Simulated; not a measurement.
# PdF6HgCd, a composed functional: a self-consistent calculation at fixed positions

Program: an electronic-structure code (development build), plane waves with its own PAW datasets. The cell is a crystal's, with a point defect. It was generated, and needn't be a real material.

## Input

Lengths are in Å, energies in eV and positions fractional. Keys for the starting density, mixing and convergence are left out.

```yaml
crystal:
  lattice:
    - [0.073603, 3.875592, 3.904539]
    - [3.972399, -0.037024, 4.015166]
    - [3.925764, 3.939584, 0.009611]
  atoms:
    - { symbol: Pd, position: [0.010593, 0.003271, 0.979985] }
    - { symbol: F, position: [0.813812, 0.202874, 0.210955] }
    - { symbol: F, position: [0.224656, 0.778451, 0.192955] }
    - { symbol: F, position: [0.208261, 0.80922, 0.78726] }
    - { symbol: F, position: [0.763587, 0.225361, 0.8049] }
    - { symbol: F, position: [0.223577, 0.213936, 0.767981] }
    - { symbol: F, position: [0.805844, 0.781595, 0.19811] }
    - { symbol: Hg, position: [0.236836, 0.263237, 0.239352] }
    - { symbol: Cd, position: [0.734905, 0.743185, 0.762363] }
kpoints:
  mp_grid: { grid: [2, 2, 2], shift: [0, 0, 0] }
magnetization:
  spin_polarized: false
scf:
  occupations: { method: fermi_dirac }
hamiltonian:
  pseudopotentials: { kind: paw }
  xc: { preset: r2scan0, exx: 0.199 }
total_charge: 1
basis:
  ecutwfc: 500
```

## Result

The hybrid ran on the mesh above. Its free energy and density were then corrected to a 4×4×4 mesh, by adding the change that an r2SCAN run showed between the two meshes.

- Free energy: -33930.1309 eV per cell, -3770.0145 eV per atom (its zero depends on the PAW datasets)
- Valence electrons: 99
- k-points at the start of the run: 8
- Spin: not polarised

Electrons near each atom are the smooth valence density's integral over a sphere (radii in Å: Pd 1.40, F 0.96, Hg 1.40, Cd 1.40). The spheres may overlap, only waves up to 11 Å⁻¹ are summed, and the values aren't ionic charges.

| Atom | Electrons |
|---|---|
| Pd 1 | 23.05 |
| F 2 | 6.92 |
| F 3 | 6.93 |
| F 4 | 7.28 |
| F 5 | 6.94 |
| F 6 | 6.93 |
| F 7 | 6.91 |
| Hg 8 | 18.23 |
| Cd 9 | 18.08 |

Long-wave Fourier components of the smooth valence density, as its integral over the cell times exp(-iG·r), in electrons:

| h k l | d, Å | Re | Im |
|---|---|---|---|
| 0 1 0 | 4.613 | 21.2 | -0.21 |
| 1 1 1 | 4.556 | 24.1 | 0.14 |
| 0 0 1 | 4.541 | 26.5 | 2.29 |
| 1 0 0 | 4.444 | 22.6 | -1.17 |
| 1 1 0 | 3.953 | -3.32 | -3.44 |
| 1 0 1 | 3.925 | -3.25 | -2.76 |
| 0 1 1 | 3.911 | -3.07 | 3.90 |
| 1 2 1 | 2.824 | 27.7 | 2.35 |
| 0 1 -1 | 2.822 | 26.9 | -1.17 |
| 1 1 2 | 2.781 | 27.7 | 5.04 |
| 1 -1 0 | 2.760 | 26.8 | 0.77 |
| 2 1 1 | 2.750 | 26.2 | 1.56 |
| 1 0 -1 | 2.738 | 26.6 | 3.13 |
| 1 2 0 | 2.416 | 11.3 | -2.16 |

This state isn't known to be the ground state.
